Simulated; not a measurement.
# K4HgP2, r2SCAN: a self-consistent calculation at fixed positions

Program: an electronic-structure code (development build), plane waves with its own PAW datasets. The cell is strained, with displaced atoms. It was generated, and needn't be a real material.

## Input

Lengths are in Å, energies in eV and positions fractional. Keys for the starting density, mixing and convergence are left out.

```yaml
crystal:
  lattice:
    - [2.90623, 5.08877, 0.027904]
    - [-2.69596, 4.96737, 0.034138]
    - [-0.079976, -3.295245, 9.204527]
  atoms:
    - { symbol: K, position: [0.391275, 0.405606, 0.16606] }
    - { symbol: K, position: [0.631615, 0.643203, 0.835858] }
    - { symbol: Hg, position: [0.089932, 0.007537, 0.012343] }
    - { symbol: P, position: [0.112699, 0.076757, 0.254139] }
    - { symbol: P, position: [0.897689, 0.918404, 0.738017] }
    - { symbol: K, position: [0.186531, 0.249554, 0.65332] }
    - { symbol: K, position: [0.874741, 0.718788, 0.357522] }
kpoints:
  mp_grid: { grid: [4, 4, 2], shift: [0.5, 0.0, 0.0] }
magnetization:
  spin_polarized: false
scf:
  occupations: { method: gaussian, width: 0.038 }
  lower_state_search: "off"
hamiltonian:
  pseudopotentials: { kind: paw }
  xc: r2scan
basis:
  ecutwfc: 500
```

## Result

- Free energy: -21518.7550 eV per cell, -3074.1079 eV per atom (its zero depends on the PAW datasets)
- Energy extrapolated to zero smearing: -21518.7550 eV per cell
- Valence electrons: 66
- k-points at the start of the run: 16
- Spin: not polarised

Electrons near each atom are the smooth valence density's integral over a sphere (radii in Å: K 1.40, Hg 1.40, P 1.39). The spheres may overlap, only waves up to 11 Å⁻¹ are summed, and the values aren't ionic charges.

| Atom | Electrons |
|---|---|
| K 1 | 7.84 |
| K 2 | 7.84 |
| Hg 3 | 18.76 |
| P 4 | 4.54 |
| P 5 | 4.28 |
| K 6 | 7.83 |
| K 7 | 7.83 |

Long-wave Fourier components of the smooth valence density, as its integral over the cell times exp(-iG·r), in electrons:

| h k l | d, Å | Re | Im |
|---|---|---|---|
| 0 0 1 | 9.225 | 16.9 | -1.13 |
| 1 1 -1 | 4.933 | 11.9 | -6.46 |
| 1 0 0 | 4.906 | 17.3 | -9.82 |
| 1 1 0 | 4.742 | 5.19 | -8.49 |
| 0 1 0 | 4.740 | 11.6 | 0.71 |
| 1 0 -1 | 4.681 | 8.14 | -5.92 |
| 0 0 2 | 4.612 | -1.57 | -2.51 |
| 0 1 -1 | 4.527 | 12.0 | -1.24 |
| 1 0 1 | 4.050 | 0.14 | -9.03 |
| 1 1 -2 | 4.042 | 8.41 | -4.28 |
| 0 1 1 | 3.961 | 10.6 | 0.56 |
| 1 1 1 | 3.743 | 27.2 | -13.1 |
| 1 0 -2 | 3.696 | 27.5 | -6.99 |
| 0 1 -2 | 3.614 | 31.8 | 2.05 |

This state isn't known to be the ground state.
